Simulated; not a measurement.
# Be2Li2In2, PBE: a self-consistent calculation at fixed positions

Program: an electronic-structure code (development build), plane waves with its own PAW datasets. The cell is a known structure type with other elements put in, then strained and with its atoms displaced. It was generated, and needn't be a real material.

## Input

Lengths are in Å, energies in eV and positions fractional. Keys for the starting density, mixing and convergence are left out.

```yaml
crystal:
  lattice:
    - [4.047724, 0.018485, 0.052689]
    - [-2.007853, 3.468852, -0.043206]
    - [0.085476, -0.031586, 6.628576]
  atoms:
    - { symbol: Be, position: [0.304631, 0.674209, 0.02393] }
    - { symbol: Be, position: [0.652422, 0.278769, 0.526219] }
    - { symbol: Li, position: [0.026326, 0.948272, 0.132715] }
    - { symbol: Li, position: [0.009151, 0.996894, 0.640614] }
    - { symbol: In, position: [0.36217, 0.60405, 0.421429] }
    - { symbol: In, position: [0.633784, 0.297648, 0.883911] }
kpoints:
  mp_grid: { grid: [5, 5, 3], shift: [0.0, 0.5, 0.5] }
magnetization:
  spin_polarized: false
scf:
  occupations: { method: fermi_dirac }
  lower_state_search: "off"
hamiltonian:
  pseudopotentials: { kind: paw }
  xc: pbe
basis:
  ecutwfc: 420
```

## Result

- Free energy: -11788.5078 eV per cell, -1964.7513 eV per atom (its zero depends on the PAW datasets)
- Energy extrapolated to zero smearing: -11788.4708 eV per cell
- Valence electrons: 36
- k-points at the start of the run: 38
- Spin: not polarised

Electrons near each atom are the smooth valence density's integral over a sphere (radii in Å: Be 1.31, Li 1.40, In 1.40). The spheres may overlap, only waves up to 11 Å⁻¹ are summed, and the values aren't ionic charges.

| Atom | Electrons |
|---|---|
| Be 1 | 1.82 |
| Be 2 | 2.04 |
| Li 3 | 2.93 |
| Li 4 | 3.03 |
| In 5 | 11.66 |
| In 6 | 11.68 |

Long-wave Fourier components of the smooth valence density, as its integral over the cell times exp(-iG·r), in electrons:

| h k l | d, Å | Re | Im |
|---|---|---|---|
| 0 0 1 | 6.627 | -1.46 | 2.31 |
| 1 0 0 | 3.512 | -7.98 | -0.68 |
| 1 -1 0 | 3.484 | -1.27 | 0.04 |
| 0 1 0 | 3.478 | -5.80 | -2.40 |
| 0 0 2 | 3.313 | 6.32 | 10.6 |
| 1 0 1 | 3.126 | -6.22 | 7.33 |
| 1 -1 1 | 3.119 | 4.28 | -14.1 |
| 0 1 -1 | 3.092 | -4.19 | -9.68 |
| 1 0 -1 | 3.081 | 7.71 | 9.28 |
| 0 1 1 | 3.067 | 11.3 | -6.53 |
| 1 -1 -1 | 3.049 | -11.0 | -8.74 |
| 1 -1 2 | 2.434 | -1.64 | -2.95 |
| 1 0 2 | 2.432 | -4.25 | -12.5 |
| 0 1 -2 | 2.411 | -6.51 | 10.1 |

This state isn't known to be the ground state.
